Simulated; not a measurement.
# Au2Si2Ce, PBE: a self-consistent calculation at fixed positions

Program: an electronic-structure code (development build), plane waves with its own PAW datasets. The cell is strained, with displaced atoms. It was generated, and needn't be a real material.

## Input

Lengths are in Å, energies in eV and positions fractional. Keys for the starting density, mixing and convergence are left out.

```yaml
crystal:
  lattice:
    - [-0.105985, 4.329504, -0.038134]
    - [4.31037, -0.105985, 0.008079]
    - [2.092631, 2.156893, -5.152374]
  atoms:
    - { symbol: Au, position: [0.711926, 0.275355, 0.484014] }
    - { symbol: Au, position: [0.32587, 0.76894, 0.489427] }
    - { symbol: Si, position: [0.382085, 0.391011, 0.210762] }
    - { symbol: Si, position: [0.543756, 0.59126, 0.811541] }
    - { symbol: Ce, position: [0.026007, 0.021046, 0.981434] }
kpoints:
  mp_grid: { grid: [5, 5, 4], shift: [0.0, 0.0, 0.5] }
magnetization:
  spin_polarized: false
scf:
  occupations: { method: fermi_dirac }
  lower_state_search: "off"
hamiltonian:
  pseudopotentials: { kind: paw }
  xc: pbe
basis:
  ecutwfc: 420
```

## Result

- Free energy: -34147.5982 eV per cell, -6829.5196 eV per atom (its zero depends on the PAW datasets)
- Energy extrapolated to zero smearing: -34147.4908 eV per cell
- Valence electrons: 58
- k-points at the start of the run: 50
- Spin: not polarised

Electrons near each atom are the smooth valence density's integral over a sphere (radii in Å: Au 1.40, Si 1.40, Ce 1.40). The spheres may overlap, only waves up to 11 Å⁻¹ are summed, and the values aren't ionic charges.

| Atom | Electrons |
|---|---|
| Au 1 | 18.02 |
| Au 2 | 18.07 |
| Si 3 | 3.76 |
| Si 4 | 3.80 |
| Ce 5 | 9.33 |

Long-wave Fourier components of the smooth valence density, as the integral over the cell of the density times exp(-iG·r), in electrons:

| h k l | d, Å | Re | Im |
|---|---|---|---|
| 0 0 1 | 5.137 | -21.7 | -1.78 |
| 1 0 1 | 4.011 | 14.3 | -1.22 |
| 0 1 0 | 3.976 | 2.86 | -0.99 |
| 0 1 1 | 3.967 | 3.56 | -0.08 |
| 1 0 0 | 3.962 | -6.65 | -0.71 |
| 1 -1 0 | 3.129 | -15.3 | -0.19 |
| 1 1 1 | 2.980 | -15.1 | 3.47 |
| 1 0 2 | 2.708 | -3.81 | -0.09 |
| 1 -1 1 | 2.690 | 23.4 | 2.37 |
| 0 1 -1 | 2.684 | 4.66 | -1.04 |
| 0 1 2 | 2.676 | 4.28 | 0.34 |
| 1 0 -1 | 2.662 | 10.4 | -2.37 |
| 1 -1 -1 | 2.655 | 23.5 | -1.58 |
| 1 1 2 | 2.588 | 22.4 | -1.88 |

This state isn't known to be the ground state. Spin polarisation was switched off, and a magnetic state may lie much lower.
